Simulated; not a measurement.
# Bi8O16Cl4Eu4, LDA: a self-consistent calculation at fixed positions

Program: an electronic-structure code (development build), plane waves with its own PAW datasets. The cell is disordered. It was generated, and needn't be a real material.

## Input

Lengths are in Å, energies in eV and positions fractional. Keys for the starting density, mixing and convergence are left out.

```yaml
crystal:
  lattice:
    - [8.185667, 0.83339, -0.0564]
    - [-0.466191, 7.139883, -1.259392]
    - [-1.068709, -0.54592, 10.042382]
  atoms:
    - { symbol: Bi, position: [0.23469, 0.410352, 0.889865] }
    - { symbol: Bi, position: [0.965619, 0.574997, 0.058269] }
    - { symbol: Bi, position: [0.751894, 0.913602, 0.067409] }
    - { symbol: Bi, position: [0.75172, 0.325588, 0.201582] }
    - { symbol: Bi, position: [0.000668, 0.149215, 0.980785] }
    - { symbol: Bi, position: [0.429061, 0.720445, 0.406778] }
    - { symbol: Bi, position: [0.044222, 0.657175, 0.694854] }
    - { symbol: Bi, position: [0.090279, 0.46761, 0.321668] }
    - { symbol: O, position: [0.679653, 0.077634, 0.877962] }
    - { symbol: O, position: [0.130716, 0.009632, 0.496818] }
    - { symbol: O, position: [0.018869, 0.076701, 0.730061] }
    - { symbol: O, position: [0.870218, 0.535449, 0.475427] }
    - { symbol: O, position: [0.790611, 0.09687, 0.406381] }
    - { symbol: O, position: [0.911641, 0.934594, 0.513789] }
    - { symbol: O, position: [0.938565, 0.949601, 0.287291] }
    - { symbol: O, position: [0.463221, 0.969236, 0.000442] }
    - { symbol: O, position: [0.781755, 0.780202, 0.783329] }
    - { symbol: O, position: [0.740416, 0.750408, 0.43924] }
    - { symbol: O, position: [0.97778, 0.292735, 0.476702] }
    - { symbol: O, position: [0.162465, 0.746054, 0.504973] }
    - { symbol: O, position: [0.515605, 0.276054, 0.891797] }
    - { symbol: O, position: [0.590356, 0.236848, 0.371739] }
    - { symbol: O, position: [0.634202, 0.562042, 0.551128] }
    - { symbol: O, position: [0.132352, 0.805314, 0.328853] }
    - { symbol: Cl, position: [0.651601, 0.689292, 0.223307] }
    - { symbol: Cl, position: [0.156034, 0.805923, 0.960339] }
    - { symbol: Cl, position: [0.422213, 0.697526, 0.050317] }
    - { symbol: Cl, position: [0.703442, 0.944353, 0.629748] }
    - { symbol: Eu, position: [0.298645, 0.064321, 0.228908] }
    - { symbol: Eu, position: [0.351969, 0.367787, 0.576598] }
    - { symbol: Eu, position: [0.36509, 0.945372, 0.72718] }
    - { symbol: Eu, position: [0.772146, 0.362355, 0.752654] }
kpoints:
  mp_grid: { grid: [3, 3, 2], shift: [0.0, 0.5, 0.0] }
magnetization:
  spin_polarized: false
scf:
  occupations: { method: fermi_dirac }
  lower_state_search: "off"
hamiltonian:
  pseudopotentials: { kind: paw }
  xc: lda
basis:
  ecutwfc: 420
```

## Result

- Free energy: -143939.4247 eV per cell, -4498.1070 eV per atom (its zero depends on the PAW datasets)
- Energy extrapolated to zero smearing: -143937.4118 eV per cell
- Valence electrons: 312
- k-points at the start of the run: 10
- Spin: not polarised

Electrons near each atom are the smooth valence density's integral over a sphere (radii in Å: Bi 1.40, O 0.95, Cl 1.28, Eu 1.40). The spheres may overlap, only waves up to 11 Å⁻¹ are summed, and the values aren't ionic charges.

| Atom | Electrons |
|---|---|
| Bi 1 | 12.83 |
| Bi 2 | 12.96 |
| Bi 3 | 12.77 |
| Bi 4 | 12.71 |
| Bi 5 | 12.87 |
| Bi 6 | 12.70 |
| Bi 7 | 12.69 |
| Bi 8 | 12.81 |
| O 9 | 5.34 |
| O 10 | 5.24 |
| O 11 | 5.33 |
| O 12 | 5.31 |
| O 13 | 5.17 |
| O 14 | 5.19 |
| O 15 | 5.28 |
| O 16 | 5.41 |
| O 17 | 5.34 |
| O 18 | 5.31 |
| O 19 | 5.27 |
| O 20 | 5.42 |
| O 21 | 5.34 |
| O 22 | 5.33 |
| O 23 | 5.32 |
| O 24 | 5.36 |
| Cl 25 | 6.26 |
| Cl 26 | 6.34 |
| Cl 27 | 6.24 |
| Cl 28 | 6.07 |
| Eu 29 | 14.62 |
| Eu 30 | 14.67 |
| Eu 31 | 14.59 |
| Eu 32 | 14.57 |

Long-wave Fourier components of the smooth valence density, as the integral over the cell of the density times exp(-iG·r), in electrons:

| h k l | d, Å | Re | Im |
|---|---|---|---|
| 0 0 1 | 9.807 | -10.7 | -0.03 |
| 1 0 0 | 8.171 | 27.3 | 4.51 |
| 0 1 0 | 7.089 | 6.32 | 5.95 |
| 1 0 -1 | 6.655 | -2.25 | 10.4 |
| 0 1 -1 | 6.443 | 6.28 | -10.4 |
| 1 0 1 | 5.958 | 8.36 | 3.97 |
| 1 1 0 | 5.386 | -4.98 | 1.58 |
| 1 -1 0 | 5.324 | -19.7 | -0.55 |
| 1 1 -1 | 5.280 | 0.17 | 2.27 |
| 0 1 1 | 5.234 | 20.1 | -14.3 |
| 0 0 2 | 4.904 | 6.42 | 9.57 |
| 1 -1 1 | 4.864 | -7.83 | 9.21 |
| 0 1 -2 | 4.514 | -15.6 | 15.6 |
| 1 -1 -1 | 4.514 | -17.0 | 7.36 |

This state isn't known to be the ground state. Spin polarisation was switched off, and a magnetic state may lie much lower.
